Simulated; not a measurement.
# C2H4, r2SCAN: a self-consistent calculation at fixed positions

Program: an electronic-structure code (development build), plane waves with its own PAW datasets. The system is an isolated atom, molecule or cluster in a periodic box.

## Input

Lengths are in Å, energies in eV and positions fractional. Keys for the starting density, mixing and convergence are left out.

```yaml
crystal:
  lattice:
    - [10.095464, 0.0, 0.0]
    - [0.0, 9.360378, 0.0]
    - [0.0, 0.0, 8.613842]
  atoms:
    - { symbol: C, position: [0.559223658, 0.524032245, 0.481410507] }
    - { symbol: C, position: [0.440779476, 0.475391769, 0.518301195] }
    - { symbol: H, position: [0.647620702, 0.471555425, 0.517705067] }
    - { symbol: H, position: [0.564860268, 0.619947773, 0.412990237] }
    - { symbol: H, position: [0.433708296, 0.380052227, 0.587009763] }
    - { symbol: H, position: [0.352379298, 0.529908298, 0.483133686] }
kpoints:
  mp_grid: { grid: [1, 1, 1], shift: [0.0, 0.0, 0.0] }
magnetization:
  spin_polarized: false
scf:
  occupations: { method: fermi_dirac }
  lower_state_search: "off"
hamiltonian:
  pseudopotentials: { kind: paw }
  xc: r2scan
basis:
  ecutwfc: 500
```

## Result

- Free energy: -566.9495 eV per cell, -94.4916 eV per atom (its zero depends on the PAW datasets)
- Energy extrapolated to zero smearing: -566.9495 eV per cell
- Valence electrons: 12
- k-points at the start of the run: 1
- Spin: not polarised

Electrons near each atom are the smooth valence density's integral over a sphere (radii in Å: C 1.06, H 0.66). The spheres may overlap, only waves up to 11 Å⁻¹ are summed, and the values aren't ionic charges.

| Atom | Electrons |
|---|---|
| C 1 | 4.64 |
| C 2 | 4.64 |
| H 3 | 0.90 |
| H 4 | 0.89 |
| H 5 | 0.90 |
| H 6 | 0.90 |

Long-wave Fourier components of the smooth valence density, as its integral over the cell times exp(-iG·r), in electrons:

| h k l | d, Å | Re | Im |
|---|---|---|---|
| 1 0 0 | 10.095 | -10.1 | -0.01 |
| 0 1 0 | 9.360 | -10.8 | -0.01 |
| 0 0 1 | 8.614 | -10.9 | 0.00 |
| 1 1 0 | 6.864 | 8.36 | 0.01 |
| 1 -1 0 | 6.864 | 9.66 | 0.00 |
| 1 0 1 | 6.553 | 9.66 | 0.01 |
| 1 0 -1 | 6.553 | 8.61 | 0.00 |
| 0 1 1 | 6.338 | 10.5 | 0.01 |
| 0 1 -1 | 6.338 | 9.13 | 0.00 |
| 1 1 1 | 5.368 | -8.70 | -0.02 |
| 1 1 -1 | 5.368 | -6.66 | 0.00 |
| 1 -1 1 | 5.368 | -8.56 | 0.00 |
| 1 -1 -1 | 5.368 | -8.97 | 0.00 |
| 2 0 0 | 5.048 | 5.66 | 0.01 |

This state isn't known to be the ground state.
